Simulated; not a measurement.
# Ba2MnTeC6, a composed functional: a self-consistent calculation at fixed positions

Program: an electronic-structure code (development build), plane waves with its own PAW datasets. The cell is a known structure type with other elements put in, at an estimated volume. It was generated, and needn't be a real material.

## Input

Lengths are in Å, energies in eV and positions fractional. Keys for the starting density, mixing and convergence are left out.

```yaml
crystal:
  lattice:
    - [0.0, 4.126746, 4.126746]
    - [4.126746, 0.0, 4.126746]
    - [4.126746, 4.126746, 0.0]
  atoms:
    - { symbol: Ba, position: [0.25, 0.25, 0.25] }
    - { symbol: Ba, position: [0.75, 0.75, 0.75] }
    - { symbol: Mn, position: [0.0, 0.0, 0.0] }
    - { symbol: Te, position: [0.5, 0.5, 0.5] }
    - { symbol: C, position: [0.73535, 0.26465, 0.26465] }
    - { symbol: C, position: [0.26465, 0.73535, 0.26465] }
    - { symbol: C, position: [0.26465, 0.73535, 0.73535] }
    - { symbol: C, position: [0.73535, 0.26465, 0.73535] }
    - { symbol: C, position: [0.26465, 0.26465, 0.73535] }
    - { symbol: C, position: [0.73535, 0.73535, 0.26465] }
kpoints:
  mp_grid: { grid: [4, 4, 4], shift: [0.0, 0.0, 0.0] }
magnetization:
  spin_polarized: false
scf:
  occupations: { method: methfessel_paxton, width: 0.0153 }
  lower_state_search: "off"
hamiltonian:
  pseudopotentials: { kind: paw }
  xc:
    exchange: { pbe: { weight: 1.0, kappa: 0.899, mu: 0.2298 } }
    correlation: { pbe: { weight: 1.0, beta: 0.0414 } }
basis:
  ecutwfc: 420
```

## Result

- Free energy: -24358.5138 eV per cell, -2435.8514 eV per atom (its zero depends on the PAW datasets)
- Energy extrapolated to zero smearing: -24358.5135 eV per cell
- Valence electrons: 75
- k-points at the start of the run: 8
- Spin: not polarised

Electrons near each atom are the smooth valence density's integral over a sphere (radii in Å: Ba 1.40, Mn 1.40, Te 1.40, C 1.06). The spheres may overlap, only waves up to 11 Å⁻¹ are summed, and the values aren't ionic charges.

| Atom | Electrons |
|---|---|
| Ba 1 | 7.50 |
| Ba 2 | 7.50 |
| Mn 3 | 14.64 |
| Te 4 | 15.77 |
| C 5 | 3.67 |
| C 6 | 3.67 |
| C 7 | 3.67 |
| C 8 | 3.67 |
| C 9 | 3.67 |
| C 10 | 3.67 |

Long-wave Fourier components of the smooth valence density, as its integral over the cell times exp(-iG·r), in electrons:

| h k l | d, Å | Re | Im |
|---|---|---|---|
| 0 0 1 | 4.765 | -1.49 | 0.00 |
| 0 1 0 | 4.765 | -1.49 | 0.00 |
| 1 0 0 | 4.765 | -1.49 | 0.00 |
| 1 1 1 | 4.765 | -1.49 | 0.00 |
| 0 1 1 | 4.127 | 18.9 | 0.00 |
| 1 0 1 | 4.127 | 18.9 | 0.00 |
| 1 1 0 | 4.127 | 18.9 | 0.00 |
| 0 1 -1 | 2.918 | 21.3 | 0.00 |
| 1 0 -1 | 2.918 | 21.3 | 0.00 |
| 1 1 2 | 2.918 | 21.3 | 0.00 |
| 1 2 1 | 2.918 | 21.3 | 0.00 |
| 1 -1 0 | 2.918 | 21.3 | 0.00 |
| 2 1 1 | 2.918 | 21.3 | 0.00 |
| 0 1 2 | 2.489 | 1.56 | 0.00 |

This state isn't known to be the ground state.
